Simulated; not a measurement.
# Cl4, a composed functional: a self-consistent calculation at fixed positions

Program: an electronic-structure code (development build), plane waves with its own PAW datasets. The cell matches entry 9013121 of the Crystallography Open Database, at 0.988 times its volume per atom.

## Input

Lengths are in Å, energies in eV and positions fractional. Keys for the starting density, mixing and convergence are left out.

```yaml
crystal:
  lattice:
    - [3.07800854, 2.19998623, 0.0]
    - [3.07800854, -2.19998623, 0.0]
    - [0.0, 0.0, -8.13886336]
  atoms:
    - { symbol: Cl, position: [0.1224, 0.8776, 0.8978] }
    - { symbol: Cl, position: [0.3776, 0.6224, 0.3978] }
    - { symbol: Cl, position: [0.8776, 0.1224, 0.1022] }
    - { symbol: Cl, position: [0.6224, 0.3776, 0.6022] }
kpoints:
  mp_grid: { grid: [5, 5, 3], shift: [0.0, 0.0, 0.5] }
magnetization:
  spin_polarized: false
scf:
  occupations: { method: fermi_dirac }
  lower_state_search: "off"
hamiltonian:
  pseudopotentials: { kind: paw }
  xc: { exchange: rpw86, correlation: pbe }
basis:
  ecutwfc: 420
```

## Result

- Free energy: -4379.8116 eV per cell, -1094.9529 eV per atom (its zero depends on the PAW datasets)
- Energy extrapolated to zero smearing: -4379.8116 eV per cell
- Valence electrons: 28
- k-points at the start of the run: 18
- Spin: not polarised

Electrons near each atom are the smooth valence density's integral over a sphere (radii in Å: Cl 1.28). The spheres may overlap, only waves up to 11 Å⁻¹ are summed, and the values aren't ionic charges.

| Atom | Electrons |
|---|---|
| Cl 1 | 6.23 |
| Cl 2 | 6.23 |
| Cl 3 | 6.23 |
| Cl 4 | 6.23 |

Long-wave Fourier components of the smooth valence density, as its integral over the cell times exp(-iG·r), in electrons:

| h k l | d, Å | Re | Im |
|---|---|---|---|
| 0 0 2 | 4.069 | 5.37 | 0.00 |
| 0 1 1 | 3.277 | 8.68 | 0.00 |
| 0 1 -1 | 3.277 | 8.68 | 0.00 |
| 1 0 1 | 3.277 | 8.68 | 0.00 |
| 1 0 -1 | 3.277 | 8.68 | 0.00 |
| 1 1 0 | 3.078 | 13.7 | 0.00 |
| 0 1 2 | 2.688 | -7.71 | 0.00 |
| 0 1 -2 | 2.688 | 7.71 | 0.00 |
| 1 0 2 | 2.688 | 7.71 | 0.00 |
| 1 0 -2 | 2.688 | -7.71 | 0.00 |
| 1 1 2 | 2.455 | 2.82 | 0.00 |
| 1 1 -2 | 2.455 | 2.82 | 0.00 |
| 1 -1 0 | 2.200 | 0.41 | 0.00 |
| 0 1 3 | 2.162 | -2.19 | 0.00 |

This state isn't known to be the ground state.
